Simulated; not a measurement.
# YB6, a composed functional: a self-consistent calculation at fixed positions

Program: an electronic-structure code (development build), plane waves with its own PAW datasets. The cell is disordered. It was generated, and needn't be a real material.

## Input

Lengths are in Å, energies in eV and positions fractional. Keys for the starting density, mixing and convergence are left out.

```yaml
crystal:
  lattice:
    - [4.095813, -0.208113, 0.157837]
    - [0.872137, 4.197326, 0.358274]
    - [0.381468, 0.432738, 4.12792]
  atoms:
    - { symbol: "Y", position: [0.541478, 0.998935, 0.311953] }
    - { symbol: B, position: [0.212095, 0.559378, 0.250341] }
    - { symbol: B, position: [0.972155, 0.246592, 0.538344] }
    - { symbol: B, position: [0.043235, 0.740347, 0.620605] }
    - { symbol: B, position: [0.094602, 0.953993, 0.956306] }
    - { symbol: B, position: [0.98894, 0.39301, 0.968848] }
    - { symbol: B, position: [0.538122, 0.353278, 0.737991] }
kpoints:
  mp_grid: { grid: [5, 4, 5], shift: [0.0, 0.5, 0.5] }
magnetization:
  spin_polarized: false
scf:
  occupations: { method: fermi_dirac }
  lower_state_search: "off"
hamiltonian:
  pseudopotentials: { kind: paw }
  xc:
    exchange: { pbe: { weight: 1.0, kappa: 0.846, mu: 0.2385 } }
    correlation: { pbe: { weight: 1.0, beta: 0.0643 } }
basis:
  ecutwfc: 420
```

## Result

- Free energy: -4796.5239 eV per cell, -685.2177 eV per atom (its zero depends on the PAW datasets)
- Energy extrapolated to zero smearing: -4796.4798 eV per cell
- Valence electrons: 29
- k-points at the start of the run: 50
- Spin: not polarised

Electrons near each atom are the smooth valence density's integral over a sphere (radii in Å: Y 1.40, B 1.15). The spheres may overlap, only waves up to 11 Å⁻¹ are summed, and the values aren't ionic charges.

| Atom | Electrons |
|---|---|
| Y 1 | 9.25 |
| B 2 | 2.95 |
| B 3 | 2.86 |
| B 4 | 2.93 |
| B 5 | 2.91 |
| B 6 | 2.86 |
| B 7 | 2.52 |

Long-wave Fourier components of the smooth valence density, as its integral over the cell times exp(-iG·r), in electrons:

| h k l | d, Å | Re | Im |
|---|---|---|---|
| 0 1 0 | 4.175 | 4.50 | -1.45 |
| 0 0 1 | 4.063 | -2.35 | -3.95 |
| 1 0 0 | 4.035 | -1.02 | -0.78 |
| 0 1 1 | 3.228 | -0.71 | -4.76 |
| 1 1 0 | 3.119 | -3.05 | 2.38 |
| 1 0 1 | 3.011 | 2.14 | 3.74 |
| 1 1 1 | 2.777 | 2.86 | 3.90 |
| 1 0 -1 | 2.735 | 1.91 | -5.45 |
| 1 -1 0 | 2.724 | -5.62 | 0.89 |
| 0 1 -1 | 2.673 | -2.29 | 3.70 |
| 1 -1 -1 | 2.325 | -1.09 | -4.48 |
| 1 1 -1 | 2.253 | 0.20 | -4.74 |
| 1 -1 1 | 2.205 | 3.77 | 2.87 |
| 0 2 0 | 2.087 | 2.68 | 0.85 |

This state isn't known to be the ground state.
